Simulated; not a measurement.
# Ga2Ni2Eu, a composed functional: a self-consistent calculation at fixed positions

Program: an electronic-structure code (development build), plane waves with its own PAW datasets. The cell is a known structure type with other elements put in, at an estimated volume. It was generated, and needn't be a real material.

## Input

Lengths are in Å, energies in eV and positions fractional. Keys for the starting density, mixing and convergence are left out.

```yaml
crystal:
  lattice:
    - [0.0, 3.998542, 0.0]
    - [3.998542, 0.0, 0.0]
    - [1.999271, 1.999271, -4.807287]
  atoms:
    - { symbol: Ga, position: [0.3748, 0.3748, 0.2504] }
    - { symbol: Ga, position: [0.6252, 0.6252, 0.7496] }
    - { symbol: Ni, position: [0.75, 0.25, 0.5] }
    - { symbol: Ni, position: [0.25, 0.75, 0.5] }
    - { symbol: Eu, position: [0.0, 0.0, 0.0] }
kpoints:
  mp_grid: { grid: [5, 5, 4], shift: [0.5, 0.5, 0.5] }
magnetization:
  spin_polarized: false
scf:
  occupations: { method: fermi_dirac }
  lower_state_search: "off"
hamiltonian:
  pseudopotentials: { kind: paw }
  xc: { exchange: rpw86, correlation: none }
basis:
  ecutwfc: 420
```

## Result

- Free energy: -27931.8641 eV per cell, -5586.3728 eV per atom (its zero depends on the PAW datasets)
- Energy extrapolated to zero smearing: -27931.6498 eV per cell
- Valence electrons: 79
- k-points at the start of the run: 30
- Spin: not polarised

Electrons near each atom are the smooth valence density's integral over a sphere (radii in Å: Ga 1.40, Ni 1.38, Eu 1.40). The spheres may overlap, only waves up to 11 Å⁻¹ are summed, and the values aren't ionic charges.

| Atom | Electrons |
|---|---|
| Ga 1 | 12.57 |
| Ga 2 | 12.57 |
| Ni 3 | 17.83 |
| Ni 4 | 17.83 |
| Eu 5 | 14.89 |

Long-wave Fourier components of the smooth valence density, as its integral over the cell times exp(-iG·r), in electrons:

| h k l | d, Å | Re | Im |
|---|---|---|---|
| 0 0 1 | 4.807 | -19.0 | 0.00 |
| 0 1 0 | 3.692 | -2.96 | 0.00 |
| 0 1 1 | 3.692 | -2.96 | 0.00 |
| 1 0 0 | 3.692 | -2.96 | 0.00 |
| 1 0 1 | 3.692 | -2.96 | 0.00 |
| 1 1 1 | 2.827 | 0.19 | 0.00 |
| 1 -1 0 | 2.827 | 0.19 | 0.00 |
| 0 1 2 | 2.501 | 19.5 | 0.00 |
| 0 1 -1 | 2.501 | 19.5 | 0.00 |
| 1 0 2 | 2.501 | 19.5 | 0.00 |
| 1 0 -1 | 2.501 | 19.5 | 0.00 |
| 1 1 0 | 2.437 | 31.9 | 0.00 |
| 1 1 2 | 2.437 | 31.9 | 0.00 |
| 1 -1 1 | 2.437 | 31.9 | 0.00 |

A later search on this cell and these settings reached a lower state, so the state above isn't the ground state.
